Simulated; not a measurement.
# ReO6Ba2Ca, a composed functional: a self-consistent calculation at fixed positions

Program: an electronic-structure code (development build), plane waves with its own PAW datasets. The cell is strained, with displaced atoms. It was generated, and needn't be a real material.

## Input

Lengths are in Å, energies in eV and positions fractional. Keys for the starting density, mixing and convergence are left out.

```yaml
crystal:
  lattice:
    - [0.108653, 4.107237, 4.182759]
    - [4.084489, 0.097047, 4.194365]
    - [4.130969, 4.165324, 0.050567]
  atoms:
    - { symbol: Re, position: [0.020321, 0.975379, 0.000706] }
    - { symbol: O, position: [0.746338, 0.244052, 0.247205] }
    - { symbol: O, position: [0.237321, 0.763222, 0.241629] }
    - { symbol: O, position: [0.218056, 0.751416, 0.79461] }
    - { symbol: O, position: [0.79209, 0.222417, 0.760974] }
    - { symbol: O, position: [0.215722, 0.231825, 0.787946] }
    - { symbol: O, position: [0.751118, 0.772514, 0.226784] }
    - { symbol: Ba, position: [0.223236, 0.24857, 0.260418] }
    - { symbol: Ba, position: [0.748317, 0.730861, 0.767492] }
    - { symbol: Ca, position: [0.494121, 0.515362, 0.494592] }
kpoints:
  mp_grid: { grid: [4, 4, 4], shift: [0.0, 0.0, 0.0] }
magnetization:
  spin_polarized: false
scf:
  occupations: { method: fermi_dirac }
  lower_state_search: "off"
hamiltonian:
  pseudopotentials: { kind: paw }
  xc: { exchange: r2scan, correlation: pbesol }
basis:
  ecutwfc: 500
```

## Result

- Free energy: -28098.7829 eV per cell, -2809.8783 eV per atom (its zero depends on the PAW datasets)
- Energy extrapolated to zero smearing: -28098.7096 eV per cell
- Valence electrons: 81
- k-points at the start of the run: 36
- Spin: not polarised

Electrons near each atom are the smooth valence density's integral over a sphere (radii in Å: Re 1.40, O 0.95, Ba 1.40, Ca 1.40). The spheres may overlap, only waves up to 11 Å⁻¹ are summed, and the values aren't ionic charges.

| Atom | Electrons |
|---|---|
| Re 1 | 14.92 |
| O 2 | 5.75 |
| O 3 | 5.84 |
| O 4 | 5.92 |
| O 5 | 5.79 |
| O 6 | 5.79 |
| O 7 | 5.78 |
| Ba 8 | 7.40 |
| Ba 9 | 7.39 |
| Ca 10 | 9.09 |

Long-wave Fourier components of the smooth valence density, as the integral over the cell of the density times exp(-iG·r), in electrons:

| h k l | d, Å | Re | Im |
|---|---|---|---|
| 1 1 1 | 4.834 | 5.62 | 0.29 |
| 0 0 1 | 4.757 | 8.20 | -0.77 |
| 0 1 0 | 4.682 | 5.80 | 2.29 |
| 1 0 0 | 4.664 | 8.39 | -1.35 |
| 1 1 0 | 4.163 | 17.5 | -1.92 |
| 1 0 1 | 4.085 | 17.4 | 0.57 |
| 0 1 1 | 4.051 | 17.2 | 2.32 |
| 1 1 2 | 2.933 | 11.3 | 1.80 |
| 2 1 1 | 2.929 | 11.3 | 1.17 |
| 1 2 1 | 2.925 | 10.9 | 1.09 |
| 0 1 -1 | 2.903 | 10.9 | 2.01 |
| 1 0 -1 | 2.882 | 11.3 | -3.94 |
| 1 -1 0 | 2.823 | 10.3 | 0.11 |
| 2 2 1 | 2.526 | 1.10 | 0.38 |

This state isn't known to be the ground state.
